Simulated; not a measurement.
# STl, r2SCAN: a self-consistent calculation at fixed positions

Program: an electronic-structure code (development build), plane waves with its own PAW datasets. The system is an isolated atom, molecule or cluster in a periodic box.

## Input

Lengths are in Å, energies in eV and positions fractional. Keys for the starting density, mixing and convergence are left out.

```yaml
crystal:
  lattice:
    - [11.136706, 0.0, 0.0]
    - [0.0, 12.745781, 0.0]
    - [0.0, 0.0, 10.343008]
  atoms:
    - { symbol: S, position: [0.463964206, 0.420444652, 0.506086711], spin: 1.0 }
    - { symbol: Tl, position: [0.536035794, 0.579555348, 0.493913289], spin: 1.0 }
kpoints:
  mp_grid: { grid: [1, 1, 1], shift: [0.0, 0.0, 0.0] }
magnetization:
  spin_polarized: true
scf:
  occupations: { method: fermi_dirac }
hamiltonian:
  pseudopotentials: { kind: paw }
  xc: r2scan
basis:
  ecutwfc: 500
total_charge: 1
```

## Result

- Free energy: -12355.3414 eV per cell, -6177.6707 eV per atom (its zero depends on the PAW datasets)
- Energy extrapolated to zero smearing: -12355.3389 eV per cell
- Valence electrons: 18
- k-points at the start of the run: 1
- Spin: collinear
- Total spin moment of the cell: about 2.0 μB

Electrons near each atom are the smooth valence density's integral over a sphere (radii in Å: S 1.32, Tl 1.40). The spheres may overlap, only waves up to 11 Å⁻¹ are summed, and the values aren't ionic charges. The spin moments are the program's own, from other spheres that don't overlap.

| Atom | Electrons | Spin moment, μB |
|---|---|---|
| S 1 | 5.05 | 0.81 |
| Tl 2 | 11.28 | 0.11 |

Long-wave Fourier components of the smooth valence density, as its integral over the cell times exp(-iG·r), in electrons:

| h k l | d, Å | Re | Im |
|---|---|---|---|
| 0 1 0 | 12.746 | -15.2 | 2.98 |
| 1 0 0 | 11.137 | -16.7 | 1.39 |
| 0 0 1 | 10.343 | -16.9 | -0.24 |
| 1 1 0 | 8.386 | 12.4 | -3.99 |
| 1 -1 0 | 8.386 | 16.0 | 1.64 |
| 0 1 1 | 8.031 | 14.6 | -2.71 |
| 0 1 -1 | 8.031 | 14.0 | -3.11 |
| 1 0 1 | 7.579 | 15.9 | -1.13 |
| 1 0 -1 | 7.579 | 15.6 | -1.58 |
| 1 1 1 | 6.514 | -12.1 | 3.74 |
| 1 1 -1 | 6.514 | -11.3 | 4.05 |
| 1 -1 1 | 6.514 | -14.8 | -1.82 |
| 1 -1 -1 | 6.514 | -15.2 | -1.38 |
| 0 2 0 | 6.373 | 8.48 | -4.83 |

This state isn't known to be the ground state.
